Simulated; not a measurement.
# F6KNbCs2, PBE: a self-consistent calculation at fixed positions

Program: an electronic-structure code (development build), plane waves with its own PAW datasets. The cell is a known structure type with other elements put in, then strained and with its atoms displaced. It was generated, and needn't be a real material.

## Input

Lengths are in Å, energies in eV and positions fractional. Keys for the starting density, mixing and convergence are left out.

```yaml
crystal:
  lattice:
    - [0.02302, 4.670465, 4.437215]
    - [4.433978, 0.068097, 4.392138]
    - [4.537438, 4.728848, -0.035363]
  atoms:
    - { symbol: F, position: [0.778092, 0.239167, 0.208439] }
    - { symbol: F, position: [0.189118, 0.741983, 0.253494] }
    - { symbol: F, position: [0.22417, 0.794289, 0.762115] }
    - { symbol: F, position: [0.823056, 0.180282, 0.798465] }
    - { symbol: F, position: [0.20675, 0.224069, 0.808749] }
    - { symbol: F, position: [0.762801, 0.814409, 0.227184] }
    - { symbol: K, position: [0.540591, 0.478039, 0.532022] }
    - { symbol: Nb, position: [0.011629, 0.000574, 0.015166] }
    - { symbol: Cs, position: [0.246214, 0.191348, 0.216915] }
    - { symbol: Cs, position: [0.740286, 0.775472, 0.734627] }
kpoints:
  mp_grid: { grid: [4, 4, 4], shift: [0.5, 0.0, 0.0] }
magnetization:
  spin_polarized: false
scf:
  occupations: { method: fermi_dirac }
  lower_state_search: "off"
hamiltonian:
  pseudopotentials: { kind: paw }
  xc: pbe
basis:
  ecutwfc: 420
```

## Result

- Free energy: -22290.2833 eV per cell, -2229.0283 eV per atom (its zero depends on the PAW datasets)
- Energy extrapolated to zero smearing: -22290.1192 eV per cell
- Valence electrons: 82
- k-points at the start of the run: 32
- Spin: not polarised

Electrons near each atom are the smooth valence density's integral over a sphere (radii in Å: F 0.96, K 1.40, Nb 1.40, Cs 1.40). The spheres may overlap, only waves up to 11 Å⁻¹ are summed, and the values aren't ionic charges.

| Atom | Electrons |
|---|---|
| F 1 | 6.77 |
| F 2 | 6.75 |
| F 3 | 6.73 |
| F 4 | 6.79 |
| F 5 | 6.81 |
| F 6 | 6.77 |
| K 7 | 7.91 |
| Nb 8 | 12.53 |
| Cs 9 | 6.74 |
| Cs 10 | 6.71 |

Long-wave Fourier components of the smooth valence density, as its integral over the cell times exp(-iG·r), in electrons:

| h k l | d, Å | Re | Im |
|---|---|---|---|
| 0 0 1 | 5.296 | 11.1 | 0.05 |
| 1 1 1 | 5.238 | 9.34 | -0.72 |
| 1 0 0 | 5.208 | 12.8 | 0.97 |
| 0 1 0 | 5.137 | 14.4 | -0.71 |
| 1 0 1 | 4.664 | 19.7 | -3.65 |
| 0 1 1 | 4.472 | 19.2 | -5.65 |
| 1 1 0 | 4.432 | 19.2 | -1.57 |
| 1 1 2 | 3.274 | 8.06 | -4.25 |
| 2 1 1 | 3.217 | 10.4 | -2.41 |
| 0 1 -1 | 3.209 | 10.6 | -4.29 |
| 1 -1 0 | 3.184 | 9.99 | 1.02 |
| 1 0 -1 | 3.177 | 9.21 | -0.56 |
| 1 2 1 | 3.120 | 7.63 | 7.00 |
| 1 0 2 | 2.813 | 0.70 | 3.35 |

This state isn't known to be the ground state.
